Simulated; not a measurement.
# Hf2P2, LDA: a self-consistent calculation at fixed positions

Program: an electronic-structure code (development build), plane waves with its own PAW datasets. The cell is a known structure type with other elements put in, then strained and with its atoms displaced. It was generated, and needn't be a real material.

## Input

Lengths are in Å, energies in eV and positions fractional. Keys for the starting density, mixing and convergence are left out.

```yaml
crystal:
  lattice:
    - [0.011714, 3.304744, 0.032322]
    - [3.451673, 0.011714, 0.041508]
    - [1.660706, 1.602952, -5.760319]
  atoms:
    - { symbol: Hf, position: [0.007344, 0.979825, 0.000985] }
    - { symbol: Hf, position: [0.745388, 0.252573, 0.495923] }
    - { symbol: P, position: [0.490171, 0.500027, 0.003507] }
    - { symbol: P, position: [0.227484, 0.772707, 0.497725] }
kpoints:
  mp_grid: { grid: [6, 5, 3], shift: [0.0, 0.0, 0.5] }
magnetization:
  spin_polarized: false
scf:
  occupations: { method: fermi_dirac }
  lower_state_search: "off"
hamiltonian:
  pseudopotentials: { kind: paw }
  xc: lda
basis:
  ecutwfc: 420
```

## Result

- Free energy: -32407.8064 eV per cell, -8101.9516 eV per atom (its zero depends on the PAW datasets)
- Energy extrapolated to zero smearing: -32407.7614 eV per cell
- Valence electrons: 62
- k-points at the start of the run: 46
- Spin: not polarised

Electrons near each atom are the smooth valence density's integral over a sphere (radii in Å: Hf 1.40, P 1.39). The spheres may overlap, only waves up to 11 Å⁻¹ are summed, and the values aren't ionic charges.

| Atom | Electrons |
|---|---|
| Hf 1 | 24.51 |
| Hf 2 | 24.51 |
| P 3 | 5.17 |
| P 4 | 5.17 |

Long-wave Fourier components of the smooth valence density, as the integral over the cell of the density times exp(-iG·r), in electrons:

| h k l | d, Å | Re | Im |
|---|---|---|---|
| 0 0 1 | 5.795 | 0.01 | -0.86 |
| 0 1 0 | 3.329 | 16.3 | -14.0 |
| 0 1 1 | 3.286 | 15.7 | 18.6 |
| 1 0 0 | 3.194 | 15.8 | 15.1 |
| 1 0 1 | 3.162 | 16.6 | -17.0 |
| 0 0 2 | 2.898 | 37.7 | 0.64 |
| 0 1 -1 | 2.605 | 14.7 | 16.5 |
| 0 1 2 | 2.543 | 14.8 | -12.4 |
| 1 0 -1 | 2.535 | 14.1 | -14.9 |
| 1 0 2 | 2.488 | 13.0 | 13.1 |
| 1 1 1 | 2.394 | -0.03 | 0.54 |
| 1 -1 0 | 2.379 | -0.16 | -3.33 |
| 1 1 0 | 2.237 | 28.6 | 1.31 |
| 1 -1 1 | 2.203 | 27.8 | -1.19 |

This state isn't known to be the ground state.
